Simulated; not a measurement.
# ReZr, r2SCAN: a self-consistent calculation at fixed positions

Program: an electronic-structure code (development build), plane waves with its own PAW datasets. The cell is a known structure type with other elements put in, then strained and with its atoms displaced. It was generated, and needn't be a real material.

## Input

Lengths are in Å, energies in eV and positions fractional. Keys for the starting density, mixing and convergence are left out.

```yaml
crystal:
  lattice:
    - [3.19806, -0.019419, 0.081565]
    - [-0.019419, 3.282824, 0.023446]
    - [0.081565, 0.023446, 3.15892]
  atoms:
    - { symbol: Re, position: [0.015311, 0.995558, 0.049649] }
    - { symbol: Zr, position: [0.513973, 0.507036, 0.488308] }
kpoints:
  mp_grid: { grid: [6, 6, 6], shift: [0.5, 0.0, 0.0] }
magnetization:
  spin_polarized: false
scf:
  occupations: { method: gaussian, width: 0.0184 }
  lower_state_search: "off"
hamiltonian:
  pseudopotentials: { kind: paw }
  xc: r2scan
basis:
  ecutwfc: 500
```

## Result

- Free energy: -15075.9215 eV per cell, -7537.9607 eV per atom (its zero depends on the PAW datasets)
- Energy extrapolated to zero smearing: -15075.9213 eV per cell
- Valence electrons: 27
- k-points at the start of the run: 108
- Spin: not polarised

Electrons near each atom are the smooth valence density's integral over a sphere (radii in Å: Re 1.40, Zr 1.40). The spheres may overlap, only waves up to 11 Å⁻¹ are summed, and the values aren't ionic charges.

| Atom | Electrons |
|---|---|
| Re 1 | 13.92 |
| Zr 2 | 10.53 |

Long-wave Fourier components of the smooth valence density, as its integral over the cell times exp(-iG·r), in electrons:

| h k l | d, Å | Re | Im |
|---|---|---|---|
| 0 1 0 | 3.282 | 2.48 | 0.55 |
| 1 0 0 | 3.195 | 2.44 | -0.29 |
| 0 0 1 | 3.156 | 1.99 | -3.18 |
| 1 0 1 | 2.305 | 9.48 | -2.39 |
| 1 -1 0 | 2.304 | 9.85 | -0.90 |
| 0 1 1 | 2.292 | 9.58 | -1.50 |
| 1 1 0 | 2.275 | 9.63 | -0.91 |
| 0 1 -1 | 2.258 | 9.19 | 1.42 |
| 1 0 -1 | 2.189 | 8.89 | 0.56 |
| 1 1 1 | 1.888 | 0.95 | -1.32 |
| 1 -1 1 | 1.885 | 0.85 | -1.76 |
| 1 -1 -1 | 1.838 | 1.12 | 1.00 |
| 1 1 -1 | 1.806 | 1.07 | 1.37 |
| 0 2 0 | 1.641 | 4.74 | -0.01 |

This state isn't known to be the ground state.
